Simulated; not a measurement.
# C2NH5, r2SCAN: a self-consistent calculation at fixed positions

Program: an electronic-structure code (development build), plane waves with its own PAW datasets. The system is an isolated atom, molecule or cluster in a periodic box.

## Input

Lengths are in Å, energies in eV and positions fractional. Keys for the starting density, mixing and convergence are left out.

```yaml
crystal:
  lattice:
    - [12.20955, 0.0, 0.0]
    - [0.0, 13.944467, 0.0]
    - [0.0, 0.0, 13.271849]
  atoms:
    - { symbol: C, position: [0.474749525, 0.585418406, 0.456318867] }
    - { symbol: "N", position: [0.527292237, 0.503496474, 0.461104095] }
    - { symbol: C, position: [0.519699172, 0.444959553, 0.552282027] }
    - { symbol: H, position: [0.425997808, 0.605972297, 0.519145665] }
    - { symbol: H, position: [0.480850373, 0.627003189, 0.39190031] }
    - { symbol: H, position: [0.541968023, 0.372996811, 0.534509096] }
    - { symbol: H, position: [0.435062352, 0.445379221, 0.577974144] }
    - { symbol: H, position: [0.574002192, 0.472137641, 0.60809969] }
kpoints:
  mp_grid: { grid: [1, 1, 1], shift: [0.0, 0.0, 0.0] }
magnetization:
  spin_polarized: false
scf:
  occupations: { method: gaussian, width: 0.1435 }
  lower_state_search: "off"
hamiltonian:
  pseudopotentials: { kind: paw }
  xc: r2scan
basis:
  ecutwfc: 500
```

## Result

- Free energy: -967.5452 eV per cell, -120.9432 eV per atom (its zero depends on the PAW datasets)
- Energy extrapolated to zero smearing: -967.5452 eV per cell
- Valence electrons: 18
- k-points at the start of the run: 1
- Spin: not polarised

Electrons near each atom are the smooth valence density's integral over a sphere (radii in Å: C 1.06, N 1.02, H 0.66). The spheres may overlap, only waves up to 11 Å⁻¹ are summed, and the values aren't ionic charges.

| Atom | Electrons |
|---|---|
| C 1 | 4.75 |
| N 2 | 5.32 |
| C 3 | 4.76 |
| H 4 | 0.92 |
| H 5 | 0.95 |
| H 6 | 0.92 |
| H 7 | 0.89 |
| H 8 | 0.91 |

Long-wave Fourier components of the smooth valence density, as its integral over the cell times exp(-iG·r), in electrons:

| h k l | d, Å | Re | Im |
|---|---|---|---|
| 0 1 0 | 13.944 | -16.0 | 0.83 |
| 0 0 1 | 13.272 | -16.5 | -0.31 |
| 1 0 0 | 12.210 | -17.0 | 0.54 |
| 0 1 1 | 9.614 | 16.3 | -0.57 |
| 0 1 -1 | 9.614 | 13.0 | -0.94 |
| 1 1 0 | 9.186 | 16.0 | -1.43 |
| 1 -1 0 | 9.186 | 14.2 | 0.14 |
| 1 0 1 | 8.986 | 15.3 | -0.10 |
| 1 0 -1 | 8.986 | 15.8 | -0.83 |
| 1 1 1 | 7.553 | -16.1 | 1.01 |
| 1 1 -1 | 7.553 | -13.2 | 1.53 |
| 1 -1 1 | 7.553 | -11.3 | -0.36 |
| 1 -1 -1 | 7.553 | -14.8 | 0.07 |
| 0 2 0 | 6.972 | 11.0 | -0.97 |

This state isn't known to be the ground state.
